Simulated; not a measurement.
# CsF6Nb, RPBE with spin-orbit coupling: a self-consistent calculation at fixed positions

Program: an electronic-structure code (development build), plane waves with its own PAW datasets. The cell matches entry 1535197 of the Crystallography Open Database, at 0.990 times its volume per atom.

## Input

Lengths are in Å, energies in eV and positions fractional. Keys for the starting density, mixing and convergence are left out.

```yaml
crystal:
  lattice:
    - [3.920356, 2.26342, 2.711924]
    - [-3.920356, 2.26342, 2.711924]
    - [0.0, -4.52684, 2.711924]
  atoms:
    - { symbol: Cs, position: [0.0, 0.0, 0.0] }
    - { symbol: F, position: [0.208, 0.5809, 0.3068] }
    - { symbol: F, position: [0.3068, 0.208, 0.5809] }
    - { symbol: F, position: [0.5809, 0.3068, 0.208] }
    - { symbol: F, position: [0.792, 0.4191, 0.6932] }
    - { symbol: F, position: [0.6932, 0.792, 0.4191] }
    - { symbol: F, position: [0.4191, 0.6932, 0.792] }
    - { symbol: Nb, position: [0.5, 0.5, 0.5], spin: 1, spin_axis: [0.0, -0.85784, 0.51391] }
kpoints:
  mp_grid: { grid: [4, 4, 4], shift: [0.5, 0.5, 0.5] }
magnetization:
  noncollinear: true
  spin_orbit: true
scf:
  occupations: { method: fermi_dirac }
hamiltonian:
  pseudopotentials: { kind: paw_fr }
  xc: rpbe
basis:
  ecutwfc: 420
```

## Result

- Free energy: -15116.1869 eV per cell, -1889.5234 eV per atom (its zero depends on the PAW datasets)
- Energy extrapolated to zero smearing: -15116.1869 eV per cell
- Valence electrons: 64
- k-points at the start of the run: 32
- Spin: spinor wavefunctions, with every site's spin moment under 0.01 μB

Electrons near each atom are the smooth valence density's integral over a sphere (radii in Å: Cs 1.40, F 0.96, Nb 1.40). The spheres may overlap, only waves up to 11 Å⁻¹ are summed, and the values aren't ionic charges.

| Atom | Electrons |
|---|---|
| Cs 1 | 6.72 |
| F 2 | 6.77 |
| F 3 | 6.77 |
| F 4 | 6.77 |
| F 5 | 6.77 |
| F 6 | 6.77 |
| F 7 | 6.77 |
| Nb 8 | 12.78 |

Long-wave Fourier components of the smooth valence density, as its integral over the cell times exp(-iG·r), in electrons:

| h k l | d, Å | Re | Im |
|---|---|---|---|
| 0 0 1 | 5.213 | -16.3 | 0.00 |
| 1 0 0 | 5.213 | -16.3 | 0.00 |
| 0 1 0 | 5.213 | -16.3 | 0.00 |
| 0 1 -1 | 3.920 | 12.4 | 0.00 |
| 1 0 -1 | 3.920 | 12.4 | 0.00 |
| 1 -1 0 | 3.920 | 12.4 | 0.00 |
| 1 1 0 | 3.490 | 11.6 | 0.00 |
| 1 0 1 | 3.490 | 11.6 | 0.00 |
| 0 1 1 | 3.490 | 11.6 | 0.00 |
| 1 1 -1 | 3.133 | -9.24 | 0.00 |
| 1 -1 1 | 3.133 | -9.24 | 0.00 |
| 1 -1 -1 | 3.133 | -9.24 | 0.00 |
| 1 1 1 | 2.712 | 22.1 | 0.00 |
| 0 0 2 | 2.607 | -3.25 | 0.00 |

This state isn't known to be the ground state.
